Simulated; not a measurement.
# O2Ru4Mn4Bi4, PBE: a self-consistent calculation at fixed positions

Program: an electronic-structure code (development build), plane waves with its own PAW datasets. The cell is a known structure type with other elements put in, then strained and with its atoms displaced. It was generated, and needn't be a real material.

## Input

Lengths are in Å, energies in eV and positions fractional. Keys for the starting density, mixing and convergence are left out.

```yaml
crystal:
  lattice:
    - [2.223806, 3.802013, -0.027375]
    - [-2.145914, 3.757041, -0.019028]
    - [-0.034927, -0.112101, 18.333992]
  atoms:
    - { symbol: O, position: [0.29044, 0.369125, 0.748304] }
    - { symbol: O, position: [0.662596, 0.684, 0.253134] }
    - { symbol: Ru, position: [0.023744, 0.973163, 0.004101], spin: -2.0 }
    - { symbol: Ru, position: [0.012885, 0.972661, 0.502434], spin: -2.0 }
    - { symbol: Mn, position: [0.344485, 0.348607, 0.653217], spin: 4.5 }
    - { symbol: Mn, position: [0.666377, 0.64809, 0.143086], spin: 4.5 }
    - { symbol: Mn, position: [0.35248, 0.327369, 0.850289], spin: 4.5 }
    - { symbol: Mn, position: [0.679468, 0.68645, 0.348768], spin: 4.5 }
    - { symbol: Bi, position: [0.331916, 0.356247, 0.387399] }
    - { symbol: Bi, position: [0.65527, 0.671463, 0.889286] }
    - { symbol: Bi, position: [0.349746, 0.299463, 0.113375] }
    - { symbol: Bi, position: [0.654752, 0.689069, 0.612175] }
    - { symbol: Ru, position: [0.002167, 0.998336, 0.246834], spin: -2.0 }
    - { symbol: Ru, position: [0.999885, 0.990394, 0.749185], spin: -2.0 }
kpoints:
  mp_grid: { grid: [5, 5, 1], shift: [0.5, 0.0, 0.5] }
magnetization:
  spin_polarized: true
scf:
  occupations: { method: fermi_dirac, width: 0.1373 }
hamiltonian:
  pseudopotentials: { kind: paw }
  xc: pbe
basis:
  ecutwfc: 420
```

## Result

- Free energy: -89814.9674 eV per cell, -6415.3548 eV per atom (its zero depends on the PAW datasets)
- Energy extrapolated to zero smearing: -89814.3958 eV per cell
- Valence electrons: 196
- k-points at the start of the run: 13
- Spin: collinear
- Total spin moment of the cell: about 5.3 μB

Electrons near each atom are the smooth valence density's integral over a sphere (radii in Å: O 0.95, Ru 1.40, Mn 1.40, Bi 1.40). The spheres may overlap, only waves up to 11 Å⁻¹ are summed, and the values aren't ionic charges. The spin moments are the program's own, from other spheres that don't overlap.

| Atom | Electrons | Spin moment, μB |
|---|---|---|
| O 1 | 5.68 | -0.01 |
| O 2 | 5.64 | -0.01 |
| Ru 3 | 14.55 | -1.71 |
| Ru 4 | 14.56 | -1.61 |
| Mn 5 | 14.89 | 2.47 |
| Mn 6 | 14.44 | 3.00 |
| Mn 7 | 14.59 | 2.81 |
| Mn 8 | 14.90 | 2.47 |
| Bi 9 | 12.96 | -0.06 |
| Bi 10 | 12.97 | -0.05 |
| Bi 11 | 13.01 | -0.05 |
| Bi 12 | 12.95 | -0.05 |
| Ru 13 | 14.55 | -1.80 |
| Ru 14 | 14.59 | -1.60 |

Long-wave Fourier components of the smooth valence density, as its integral over the cell times exp(-iG·r), in electrons:

| h k l | d, Å | Re | Im |
|---|---|---|---|
| 0 0 1 | 18.333 | 0.96 | 0.10 |
| 0 0 2 | 9.166 | -19.9 | -2.15 |
| 0 0 3 | 6.111 | 1.00 | -2.14 |
| 0 0 4 | 4.583 | -21.9 | -1.73 |
| 1 0 0 | 3.817 | -4.00 | -1.98 |
| 1 1 0 | 3.779 | -0.44 | 4.25 |
| 0 1 0 | 3.749 | -0.79 | 6.60 |
| 1 0 -1 | 3.743 | -21.3 | 1.27 |
| 1 0 1 | 3.729 | 17.9 | -1.46 |
| 1 1 -1 | 3.710 | 20.5 | -6.11 |
| 1 1 1 | 3.692 | -19.6 | -1.44 |
| 0 1 -1 | 3.675 | -16.6 | -0.93 |
| 0 1 1 | 3.671 | 18.1 | -4.35 |
| 0 0 5 | 3.667 | -4.28 | 0.11 |

This state isn't known to be the ground state.
